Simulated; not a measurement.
# Ni2Se2Cd, PBEsol with spin-orbit coupling: a self-consistent calculation at fixed positions

Program: an electronic-structure code (development build), plane waves with its own PAW datasets. The cell is a crystal's, with a point defect. It was generated, and needn't be a real material.

## Input

Lengths are in Å, energies in eV and positions fractional. Keys for the starting density, mixing and convergence are left out.

```yaml
crystal:
  lattice:
    - [0.034992, 3.808919, 0.001487]
    - [3.752395, 0.034992, -0.010442]
    - [1.911804, 1.919376, -6.559081]
  atoms:
    - { symbol: Ni, position: [0.7704, 0.245664, 0.486677], spin: 2, spin_axis: [0.2694, 0.27047, -0.92427] }
    - { symbol: Ni, position: [0.252135, 0.760307, 0.498667], spin: 2, spin_axis: [0.2694, 0.27047, -0.92427] }
    - { symbol: Se, position: [0.375457, 0.380566, 0.266283] }
    - { symbol: Se, position: [0.625757, 0.622851, 0.717645] }
    - { symbol: Cd, position: [0.009382, 0.001525, 0.006916] }
kpoints:
  mp_grid: { grid: [5, 5, 3], shift: [0.5, 0.0, 0.5] }
magnetization:
  noncollinear: true
  spin_orbit: true
scf:
  occupations: { method: cold, width: 0.1977 }
hamiltonian:
  pseudopotentials: { kind: paw_fr }
  xc: pbesol
basis:
  ecutwfc: 420
```

## Result

- Free energy: -30646.4783 eV per cell, -6129.2957 eV per atom (its zero depends on the PAW datasets)
- Energy extrapolated to zero smearing: -30646.4796 eV per cell
- Valence electrons: 88
- k-points at the start of the run: 75
- Spin: spinor wavefunctions, with every site's spin moment under 0.01 μB

Electrons near each atom are the smooth valence density's integral over a sphere (radii in Å: Ni 1.38, Se 1.40, Cd 1.40). The spheres may overlap, only waves up to 11 Å⁻¹ are summed, and the values aren't ionic charges.

| Atom | Electrons |
|---|---|
| Ni 1 | 17.81 |
| Ni 2 | 17.82 |
| Se 3 | 15.11 |
| Se 4 | 15.10 |
| Cd 5 | 18.58 |

Long-wave Fourier components of the smooth valence density, as its integral over the cell times exp(-iG·r), in electrons:

| h k l | d, Å | Re | Im |
|---|---|---|---|
| 0 0 1 | 6.554 | -19.9 | -2.55 |
| 1 0 0 | 3.658 | -0.40 | -0.94 |
| 1 0 1 | 3.656 | 0.07 | -2.19 |
| 0 1 1 | 3.612 | -1.25 | -1.40 |
| 0 1 0 | 3.602 | -1.10 | 0.02 |
| 0 0 2 | 3.277 | 20.6 | -0.84 |
| 1 0 -1 | 2.872 | 27.5 | -0.83 |
| 1 0 2 | 2.870 | 30.9 | -0.10 |
| 0 1 2 | 2.854 | 34.8 | 0.68 |
| 0 1 -1 | 2.839 | 29.2 | -0.56 |
| 1 1 1 | 2.698 | 6.49 | 0.45 |
| 1 -1 0 | 2.648 | 6.82 | 0.85 |
| 1 1 2 | 2.498 | 30.0 | -2.29 |
| 1 1 0 | 2.492 | 36.5 | -3.01 |

This state isn't known to be the ground state.
